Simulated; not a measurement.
# CdGa2Se4, r2SCAN: a self-consistent calculation at fixed positions

Program: an electronic-structure code (development build), plane waves with its own PAW datasets. The cell is a known structure type with other elements put in, at an estimated volume. It was generated, and needn't be a real material.

## Input

Lengths are in Å, energies in eV and positions fractional. Keys for the starting density, mixing and convergence are left out.

```yaml
crystal:
  lattice:
    - [0.0, 5.786338, 0.0]
    - [5.786338, 0.0, 0.0]
    - [2.893169, 2.893169, -5.6078]
  atoms:
    - { symbol: Cd, position: [0.0, 0.0, 0.0] }
    - { symbol: Ga, position: [0.75, 0.25, 0.5] }
    - { symbol: Ga, position: [0.5, 0.5, 0.0] }
    - { symbol: Se, position: [0.395, 0.405, 0.73] }
    - { symbol: Se, position: [0.595, 0.125, 0.27] }
    - { symbol: Se, position: [0.875, 0.865, 0.73] }
    - { symbol: Se, position: [0.135, 0.605, 0.27] }
kpoints:
  mp_grid: { grid: [4, 4, 3], shift: [0.0, 0.0, 0.5] }
magnetization:
  spin_polarized: false
scf:
  occupations: { method: methfessel_paxton, width: 0.0344 }
  lower_state_search: "off"
hamiltonian:
  pseudopotentials: { kind: paw }
  xc: r2scan
basis:
  ecutwfc: 500
```

## Result

- Free energy: -37766.4308 eV per cell, -5395.2044 eV per atom (its zero depends on the PAW datasets)
- Energy extrapolated to zero smearing: -37766.4308 eV per cell
- Valence electrons: 110
- k-points at the start of the run: 26
- Spin: not polarised

Electrons near each atom are the smooth valence density's integral over a sphere (radii in Å: Cd 1.40, Ga 1.40, Se 1.40). The spheres may overlap, only waves up to 11 Å⁻¹ are summed, and the values aren't ionic charges.

| Atom | Electrons |
|---|---|
| Cd 1 | 18.71 |
| Ga 2 | 12.03 |
| Ga 3 | 12.06 |
| Se 4 | 15.08 |
| Se 5 | 15.08 |
| Se 6 | 15.08 |
| Se 7 | 15.08 |

Long-wave Fourier components of the smooth valence density, as its integral over the cell times exp(-iG·r), in electrons:

| h k l | d, Å | Re | Im |
|---|---|---|---|
| 0 0 1 | 5.608 | 10.4 | 0.00 |
| 0 1 0 | 5.142 | 2.54 | -9.75 |
| 0 1 1 | 5.142 | 2.54 | 9.75 |
| 1 0 0 | 5.142 | 2.54 | 9.75 |
| 1 0 1 | 5.142 | 2.54 | -9.75 |
| 1 1 1 | 4.092 | 16.1 | 0.00 |
| 1 -1 0 | 4.092 | 16.1 | 0.00 |
| 1 1 0 | 3.305 | 33.2 | 45.5 |
| 1 1 2 | 3.305 | 33.2 | -45.5 |
| 1 -1 1 | 3.305 | 33.2 | 45.5 |
| 1 -1 -1 | 3.305 | 33.2 | -45.5 |
| 0 1 2 | 3.140 | 8.15 | -9.85 |
| 0 1 -1 | 3.140 | 8.15 | 9.85 |
| 1 0 2 | 3.140 | 8.15 | 9.85 |

This state isn't known to be the ground state.
